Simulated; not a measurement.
# Tb2Cu4, PBE: a self-consistent calculation at fixed positions

Program: an electronic-structure code (development build), plane waves with its own PAW datasets. The cell is a known structure type with other elements put in, at an estimated volume. It was generated, and needn't be a real material.

## Input

Lengths are in Å, energies in eV and positions fractional. Keys for the starting density, mixing and convergence are left out.

```yaml
crystal:
  lattice:
    - [2.19772802, 3.80658138, 0.0]
    - [-2.19772902, 3.80658138, 6.47983459]
    - [4.39545704, 0.0, 6.47983459]
  atoms:
    - { symbol: Tb, position: [0.0, 0.0, 0.0], spin: 6.0 }
    - { symbol: Tb, position: [0.5, 0.5, 0.5], spin: -6.0 }
    - { symbol: Cu, position: [0.25, 0.4167, 0.0833], spin: 1.0 }
    - { symbol: Cu, position: [0.75, 0.9167, 0.5833], spin: -1.0 }
    - { symbol: Cu, position: [0.24995, 0.08335, 0.41665], spin: 1.0 }
    - { symbol: Cu, position: [0.74995, 0.58335, 0.91665], spin: -1.0 }
kpoints:
  mp_grid: { grid: [4, 3, 3], shift: [0.5, 0.0, 0.0] }
magnetization:
  spin_polarized: true
scf:
  occupations: { method: fermi_dirac }
hamiltonian:
  pseudopotentials: { kind: paw }
  xc: pbe
basis:
  ecutwfc: 420
```

## Result

- Free energy: -46383.0733 eV per cell, -7730.5122 eV per atom (its zero depends on the PAW datasets)
- Energy extrapolated to zero smearing: -46382.8001 eV per cell
- Valence electrons: 114
- k-points at the start of the run: 18
- Spin: collinear
- Total spin moment of the cell: about 0.0 μB

Electrons near each atom are the smooth valence density's integral over a sphere (radii in Å: Tb 1.40, Cu 1.40). The spheres may overlap, only waves up to 11 Å⁻¹ are summed, and the values aren't ionic charges. The spin moments are the program's own, from other spheres that don't overlap.

| Atom | Electrons | Spin moment, μB |
|---|---|---|
| Tb 1 | 16.51 | 5.54 |
| Tb 2 | 16.51 | -5.54 |
| Cu 3 | 18.18 | 0.00 |
| Cu 4 | 18.18 | 0.00 |
| Cu 5 | 18.18 | 0.00 |
| Cu 6 | 18.18 | 0.00 |

Long-wave Fourier components of the smooth valence density, as the integral over the cell of the density times exp(-iG·r), in electrons:

| h k l | d, Å | Re | Im |
|---|---|---|---|
| 0 1 1 | 6.480 | -38.5 | 0.00 |
| 1 1 0 | 3.807 | -5.13 | 0.00 |
| 0 1 -1 | 3.807 | -5.14 | 0.01 |
| 1 0 1 | 3.807 | -5.15 | -0.01 |
| 1 0 -1 | 3.282 | 54.7 | 0.00 |
| 1 2 1 | 3.282 | 54.8 | 0.00 |
| 0 0 2 | 3.282 | 54.8 | 0.01 |
| 0 2 0 | 3.282 | 54.8 | -0.01 |
| 1 1 2 | 3.282 | 54.8 | 0.01 |
| 1 -1 0 | 3.282 | 54.8 | 0.01 |
| 0 2 2 | 3.240 | 84.6 | 0.00 |
| 1 -1 -2 | 2.467 | -6.34 | 0.00 |
| 1 3 2 | 2.467 | -6.34 | 0.00 |
| 0 3 1 | 2.467 | -6.36 | 0.01 |

This state isn't known to be the ground state. An open f shell has many self-consistent states, and a run often ends in a higher one.
